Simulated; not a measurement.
# Bi4O8, a composed functional: a self-consistent calculation at fixed positions

Program: an electronic-structure code (development build), plane waves with its own PAW datasets. The cell is strained, with displaced atoms. It was generated, and needn't be a real material.

## Input

Lengths are in Å, energies in eV and positions fractional. Keys for the starting density, mixing and convergence are left out.

```yaml
crystal:
  lattice:
    - [11.755932, 0.119462, 0.041609]
    - [0.03502, 3.427173, 0.019666]
    - [-1.259422, 0.028583, 7.139356]
  atoms:
    - { symbol: Bi, position: [0.103487, 0.243776, 0.373652] }
    - { symbol: Bi, position: [0.893957, 0.764894, 0.612776] }
    - { symbol: Bi, position: [0.609087, 0.256613, 0.667838] }
    - { symbol: Bi, position: [0.406374, 0.748952, 0.344667] }
    - { symbol: O, position: [0.51617, 0.260553, 0.374299] }
    - { symbol: O, position: [0.478915, 0.78262, 0.626067] }
    - { symbol: O, position: [0.8981, 0.182227, 0.772062] }
    - { symbol: O, position: [0.081564, 0.742168, 0.183763] }
    - { symbol: O, position: [0.922188, 0.278296, 0.417836] }
    - { symbol: O, position: [0.093988, 0.702978, 0.596497] }
    - { symbol: O, position: [0.278454, 0.227332, 0.42469] }
    - { symbol: O, position: [0.712265, 0.788913, 0.547758] }
kpoints:
  mp_grid: { grid: [2, 5, 3], shift: [0.0, 0.0, 0.0] }
magnetization:
  spin_polarized: false
scf:
  occupations: { method: fermi_dirac }
  lower_state_search: "off"
hamiltonian:
  pseudopotentials: { kind: paw }
  xc: { exchange: { slater: 0.22, rpbe: 0.78 }, correlation: pbesol }
basis:
  ecutwfc: 420
```

## Result

- Free energy: -53855.5999 eV per cell, -4487.9667 eV per atom (its zero depends on the PAW datasets)
- Energy extrapolated to zero smearing: -53855.5690 eV per cell
- Valence electrons: 108
- k-points at the start of the run: 16
- Spin: not polarised

Electrons near each atom are the smooth valence density's integral over a sphere (radii in Å: Bi 1.40, O 0.95). The spheres may overlap, only waves up to 11 Å⁻¹ are summed, and the values aren't ionic charges.

| Atom | Electrons |
|---|---|
| Bi 1 | 12.87 |
| Bi 2 | 13.12 |
| Bi 3 | 12.74 |
| Bi 4 | 12.93 |
| O 5 | 5.71 |
| O 6 | 5.67 |
| O 7 | 5.71 |
| O 8 | 5.50 |
| O 9 | 5.58 |
| O 10 | 5.48 |
| O 11 | 5.62 |
| O 12 | 5.61 |

Long-wave Fourier components of the smooth valence density, as its integral over the cell times exp(-iG·r), in electrons:

| h k l | d, Å | Re | Im |
|---|---|---|---|
| 1 0 0 | 11.582 | 5.53 | 1.08 |
| 0 0 1 | 7.143 | -57.8 | -0.31 |
| 1 0 -1 | 6.604 | 30.0 | -0.91 |
| 2 0 0 | 5.791 | 23.4 | -0.80 |
| 1 0 1 | 5.664 | -26.8 | -1.33 |
| 2 0 -1 | 4.928 | -7.77 | 1.02 |
| 2 0 1 | 4.165 | -9.26 | -3.77 |
| 3 0 0 | 3.861 | -6.77 | -1.24 |
| 3 0 -1 | 3.668 | 28.3 | -0.33 |
| 1 0 -2 | 3.590 | -15.9 | 3.09 |
| 0 0 2 | 3.572 | -4.19 | -0.73 |
| 0 1 0 | 3.426 | 2.78 | 0.04 |
| 1 1 0 | 3.306 | 1.27 | 1.56 |
| 2 0 -2 | 3.302 | 1.22 | 0.89 |

This state isn't known to be the ground state.
